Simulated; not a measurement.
# SmH2, r2SCAN: a self-consistent calculation at fixed positions

Program: an electronic-structure code (development build), plane waves with its own PAW datasets. The cell is a known structure type with other elements put in, then strained and with its atoms displaced. It was generated, and needn't be a real material.

## Input

Lengths are in Å, energies in eV and positions fractional. Keys for the starting density, mixing and convergence are left out.

```yaml
crystal:
  lattice:
    - [-0.000641, 2.729904, 2.728459]
    - [2.727884, 0.000538, 2.72728]
    - [2.729869, 2.730709, -0.001447]
  atoms:
    - { symbol: Sm, position: [0.995643, 0.999422, 0.012051] }
    - { symbol: H, position: [0.291684, 0.24004, 0.235834] }
    - { symbol: H, position: [0.727713, 0.773133, 0.765809] }
kpoints:
  mp_grid: { grid: [6, 6, 6], shift: [0.5, 0.0, 0.5] }
magnetization:
  spin_polarized: false
scf:
  occupations: { method: fermi_dirac, width: 0.0119 }
  lower_state_search: standard
hamiltonian:
  pseudopotentials: { kind: paw }
  xc: r2scan
basis:
  ecutwfc: 500
```

## Result

- Free energy: -8287.0207 eV per cell, -2762.3402 eV per atom (its zero depends on the PAW datasets)
- Energy extrapolated to zero smearing: -8287.0181 eV per cell
- Valence electrons: 18
- k-points at the start of the run: 108
- Spin: not polarised

Electrons near each atom are the smooth valence density's integral over a sphere (radii in Å: Sm 1.40, H 0.66). The spheres may overlap, only waves up to 11 Å⁻¹ are summed, and the values aren't ionic charges.

| Atom | Electrons |
|---|---|
| Sm 1 | 13.68 |
| H 2 | 0.69 |
| H 3 | 0.69 |

Long-wave Fourier components of the smooth valence density, as the integral over the cell of the density times exp(-iG·r), in electrons:

| h k l | d, Å | Re | Im |
|---|---|---|---|
| 0 0 1 | 3.153 | 9.24 | -0.69 |
| 1 0 0 | 3.152 | 8.77 | 0.26 |
| 1 1 1 | 3.151 | 9.10 | -0.41 |
| 0 1 0 | 3.150 | 9.28 | 0.02 |
| 1 0 1 | 2.730 | 6.43 | -0.28 |
| 0 1 1 | 2.729 | 6.44 | -0.50 |
| 1 1 0 | 2.729 | 6.44 | 0.40 |
| 1 1 2 | 1.931 | 5.74 | -0.69 |
| 1 0 -1 | 1.931 | 5.71 | 0.45 |
| 0 1 -1 | 1.930 | 5.77 | 0.35 |
| 2 1 1 | 1.930 | 5.74 | -0.24 |
| 1 -1 0 | 1.930 | 5.73 | 0.10 |
| 1 2 1 | 1.929 | 5.75 | -0.34 |
| 1 0 2 | 1.647 | 3.38 | -0.42 |

This state isn't known to be the ground state. Spin polarisation was switched off, and a magnetic state may lie much lower.
